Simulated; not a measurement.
# SnMnF6, a composed functional: a self-consistent calculation at fixed positions

Program: an electronic-structure code (development build), plane waves with its own PAW datasets. The cell is a slab in vacuum. It was generated, and needn't be a real material.

## Input

Lengths are in Å, energies in eV and positions fractional. Keys for the starting density, mixing and convergence are left out.

```yaml
crystal:
  lattice:
    - [5.475614, 0.0, 0.0]
    - [-2.46925, -4.611598, 0.0]
    - [0.0, 0.0, 13.847273]
  atoms:
    - { symbol: Sn, position: [0.780138, 0.247311, 0.209445] }
    - { symbol: Mn, position: [0.458547, 0.629799, 0.073542] }
    - { symbol: F, position: [0.214678, 0.879266, 0.028112] }
    - { symbol: F, position: [0.049001, 0.737558, 0.243657] }
    - { symbol: F, position: [0.093996, 0.226321, 0.169195] }
    - { symbol: F, position: [0.634329, 0.296147, 0.079846] }
    - { symbol: F, position: [0.544382, 0.812507, 0.193901] }
    - { symbol: F, position: [0.545591, 0.292533, 0.279746] }
kpoints:
  mp_grid: { grid: [4, 4, 1], shift: [0.0, 0.5, 0.0] }
magnetization:
  spin_polarized: false
scf:
  occupations: { method: cold, width: 0.0999 }
  lower_state_search: "off"
hamiltonian:
  pseudopotentials: { kind: paw }
  xc: { exchange: { rpw86: 0.56, pbe: 0.44 }, correlation: pbesol }
basis:
  ecutwfc: 420
```

## Result

- Free energy: -14853.5309 eV per cell, -1856.6914 eV per atom (its zero depends on the PAW datasets)
- Energy extrapolated to zero smearing: -14853.5285 eV per cell
- Valence electrons: 71
- k-points at the start of the run: 8
- Spin: not polarised

Electrons near each atom are the smooth valence density's integral over a sphere (radii in Å: Sn 1.40, Mn 1.40, F 0.96). The spheres may overlap, only waves up to 11 Å⁻¹ are summed, and the values aren't ionic charges.

| Atom | Electrons |
|---|---|
| Sn 1 | 13.15 |
| Mn 2 | 13.90 |
| F 3 | 6.54 |
| F 4 | 6.59 |
| F 5 | 6.71 |
| F 6 | 6.67 |
| F 7 | 6.73 |
| F 8 | 6.82 |

Long-wave Fourier components of the smooth valence density, as its integral over the cell times exp(-iG·r), in electrons:

| h k l | d, Å | Re | Im |
|---|---|---|---|
| 0 0 1 | 13.847 | 34.1 | -50.4 |
| 0 0 2 | 6.924 | -14.0 | -32.9 |
| 1 0 0 | 4.827 | -13.6 | 3.49 |
| 0 0 3 | 4.616 | -8.30 | 0.94 |
| 0 1 0 | 4.612 | -4.21 | -3.00 |
| 1 -1 0 | 4.587 | -10.1 | 0.27 |
| 1 0 1 | 4.558 | -2.62 | 2.34 |
| 1 0 -1 | 4.558 | -18.3 | -10.0 |
| 0 1 1 | 4.375 | -10.2 | 7.46 |
| 0 1 -1 | 4.375 | 4.67 | 1.98 |
| 1 -1 1 | 4.354 | -1.01 | 13.8 |
| 1 -1 -1 | 4.354 | -2.79 | -3.42 |
| 1 0 2 | 3.960 | -6.40 | -4.50 |
| 1 0 -2 | 3.960 | -9.26 | -20.4 |

This state isn't known to be the ground state.
